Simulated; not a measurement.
# Ge6Mn6Sc, a composed functional: a self-consistent calculation at fixed positions

Program: an electronic-structure code (development build), plane waves with its own PAW datasets. The cell is strained, with displaced atoms. It was generated, and needn't be a real material.

## Input

Lengths are in Å, energies in eV and positions fractional. Keys for the starting density, mixing and convergence are left out.

```yaml
crystal:
  lattice:
    - [5.235545, -0.001938, -0.002065]
    - [-2.619451, 4.522296, 0.003857]
    - [-0.003232, 0.005103, 8.192097]
  atoms:
    - { symbol: Ge, position: [0.953058, 0.965992, 0.164493] }
    - { symbol: Ge, position: [0.994668, 0.000579, 0.840215] }
    - { symbol: Mn, position: [0.519755, 0.957686, 0.241074] }
    - { symbol: Mn, position: [0.447992, 0.479776, 0.243569] }
    - { symbol: Mn, position: [0.001436, 0.498466, 0.290256] }
    - { symbol: Mn, position: [0.958059, 0.466596, 0.759248] }
    - { symbol: Mn, position: [0.46583, 0.480453, 0.723313] }
    - { symbol: Mn, position: [0.505667, 0.009089, 0.748254] }
    - { symbol: Sc, position: [0.047014, 0.013109, 0.452956] }
    - { symbol: Ge, position: [0.302141, 0.702323, 0.986598] }
    - { symbol: Ge, position: [0.657536, 0.326959, 0.02671] }
    - { symbol: Ge, position: [0.345301, 0.693646, 0.510949] }
    - { symbol: Ge, position: [0.614236, 0.31092, 0.503963] }
kpoints:
  mp_grid: { grid: [4, 4, 3], shift: [0.5, 0.5, 0.5] }
magnetization:
  spin_polarized: false
scf:
  occupations: { method: gaussian, width: 0.2441 }
  lower_state_search: "off"
hamiltonian:
  pseudopotentials: { kind: paw }
  xc:
    exchange: { pbe: { weight: 1.0, kappa: 0.762, mu: 0.2745 } }
    correlation: { pbe: { weight: 1.0, beta: 0.0324 } }
basis:
  ecutwfc: 420
```

## Result

- Free energy: -51686.5611 eV per cell, -3975.8893 eV per atom (its zero depends on the PAW datasets)
- Energy extrapolated to zero smearing: -51686.2552 eV per cell
- Valence electrons: 185
- k-points at the start of the run: 24
- Spin: not polarised

Electrons near each atom are the smooth valence density's integral over a sphere (radii in Å: Ge 1.40, Mn 1.40, Sc 1.40). The spheres may overlap, only waves up to 11 Å⁻¹ are summed, and the values aren't ionic charges.

| Atom | Electrons |
|---|---|
| Ge 1 | 13.19 |
| Ge 2 | 12.89 |
| Mn 3 | 14.99 |
| Mn 4 | 14.85 |
| Mn 5 | 14.74 |
| Mn 6 | 14.74 |
| Mn 7 | 14.78 |
| Mn 8 | 14.87 |
| Sc 9 | 9.75 |
| Ge 10 | 13.07 |
| Ge 11 | 13.04 |
| Ge 12 | 13.37 |
| Ge 13 | 13.35 |

Long-wave Fourier components of the smooth valence density, as its integral over the cell times exp(-iG·r), in electrons:

| h k l | d, Å | Re | Im |
|---|---|---|---|
| 0 0 1 | 8.192 | 0.11 | -2.75 |
| 1 -1 0 | 4.532 | -18.8 | 2.54 |
| 1 0 0 | 4.529 | -19.4 | -3.49 |
| 0 1 0 | 4.521 | -11.1 | -0.66 |
| 0 0 2 | 4.096 | -30.4 | 1.52 |
| 1 -1 -1 | 3.968 | -3.95 | 4.77 |
| 1 0 -1 | 3.964 | 6.83 | 7.43 |
| 1 0 1 | 3.964 | 9.12 | 2.90 |
| 1 -1 1 | 3.964 | 4.93 | -3.25 |
| 0 1 1 | 3.961 | 13.3 | 1.26 |
| 0 1 -1 | 3.956 | 3.11 | 4.40 |
| 1 -1 -2 | 3.041 | -3.88 | -7.41 |
| 1 0 -2 | 3.038 | -8.73 | -23.4 |
| 1 0 2 | 3.038 | 2.40 | 13.7 |

This state isn't known to be the ground state.
